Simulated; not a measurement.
# BiTlF6Cs2, a composed functional: a self-consistent calculation at fixed positions

Program: an electronic-structure code (development build), plane waves with its own PAW datasets. The cell is a known structure type with other elements put in, then strained and with its atoms displaced. It was generated, and needn't be a real material.

## Input

Lengths are in Å, energies in eV and positions fractional. Keys for the starting density, mixing and convergence are left out.

```yaml
crystal:
  lattice:
    - [-0.013903, 4.81358, 4.781393]
    - [4.6973, 0.046638, 4.720852]
    - [4.745787, 4.801525, -0.001849]
  atoms:
    - { symbol: Bi, position: [0.965774, 0.960222, 0.058006] }
    - { symbol: Tl, position: [0.505853, 0.52004, 0.475359] }
    - { symbol: F, position: [0.764488, 0.217303, 0.266693] }
    - { symbol: F, position: [0.249655, 0.738102, 0.235874] }
    - { symbol: F, position: [0.232989, 0.824894, 0.71675] }
    - { symbol: F, position: [0.774874, 0.175554, 0.788841] }
    - { symbol: F, position: [0.25244, 0.219168, 0.745302] }
    - { symbol: F, position: [0.771301, 0.767654, 0.243578] }
    - { symbol: Cs, position: [0.264899, 0.295865, 0.250493] }
    - { symbol: Cs, position: [0.717564, 0.758251, 0.77677] }
kpoints:
  mp_grid: { grid: [3, 4, 3], shift: [0.0, 0.0, 0.0] }
magnetization:
  spin_polarized: false
scf:
  occupations: { method: fermi_dirac }
  lower_state_search: "off"
hamiltonian:
  pseudopotentials: { kind: paw }
  xc: { exchange: r2scan, correlation: pbesol }
basis:
  ecutwfc: 500
```

## Result

- Free energy: -40165.0556 eV per cell, -4016.5056 eV per atom (its zero depends on the PAW datasets)
- Energy extrapolated to zero smearing: -40165.0556 eV per cell
- Valence electrons: 88
- k-points at the start of the run: 19
- Spin: not polarised

Electrons near each atom are the smooth valence density's integral over a sphere (radii in Å: Bi 1.40, Tl 1.40, F 0.96, Cs 1.40). The spheres may overlap, only waves up to 11 Å⁻¹ are summed, and the values aren't ionic charges.

| Atom | Electrons |
|---|---|
| Bi 1 | 13.01 |
| Tl 2 | 11.23 |
| F 3 | 6.74 |
| F 4 | 6.76 |
| F 5 | 6.71 |
| F 6 | 6.73 |
| F 7 | 6.70 |
| F 8 | 6.89 |
| Cs 9 | 6.69 |
| Cs 10 | 6.68 |

Long-wave Fourier components of the smooth valence density, as its integral over the cell times exp(-iG·r), in electrons:

| h k l | d, Å | Re | Im |
|---|---|---|---|
| 1 0 0 | 5.524 | 2.32 | 2.41 |
| 0 0 1 | 5.505 | 1.80 | -5.81 |
| 1 1 1 | 5.502 | 7.89 | 0.71 |
| 0 1 0 | 5.430 | 8.50 | 4.43 |
| 1 0 1 | 4.784 | 22.7 | 2.02 |
| 1 1 0 | 4.752 | 21.5 | 5.75 |
| 0 1 1 | 4.728 | 22.8 | 6.37 |
| 2 1 1 | 3.392 | 11.9 | 0.78 |
| 1 1 2 | 3.375 | 11.5 | -3.05 |
| 1 0 -1 | 3.374 | 10.4 | 6.04 |
| 0 1 -1 | 3.350 | 9.98 | -3.55 |
| 1 -1 0 | 3.350 | 14.0 | 2.98 |
| 1 2 1 | 3.329 | 11.5 | 5.43 |
| 2 1 2 | 2.892 | -2.65 | -0.84 |

This state isn't known to be the ground state.
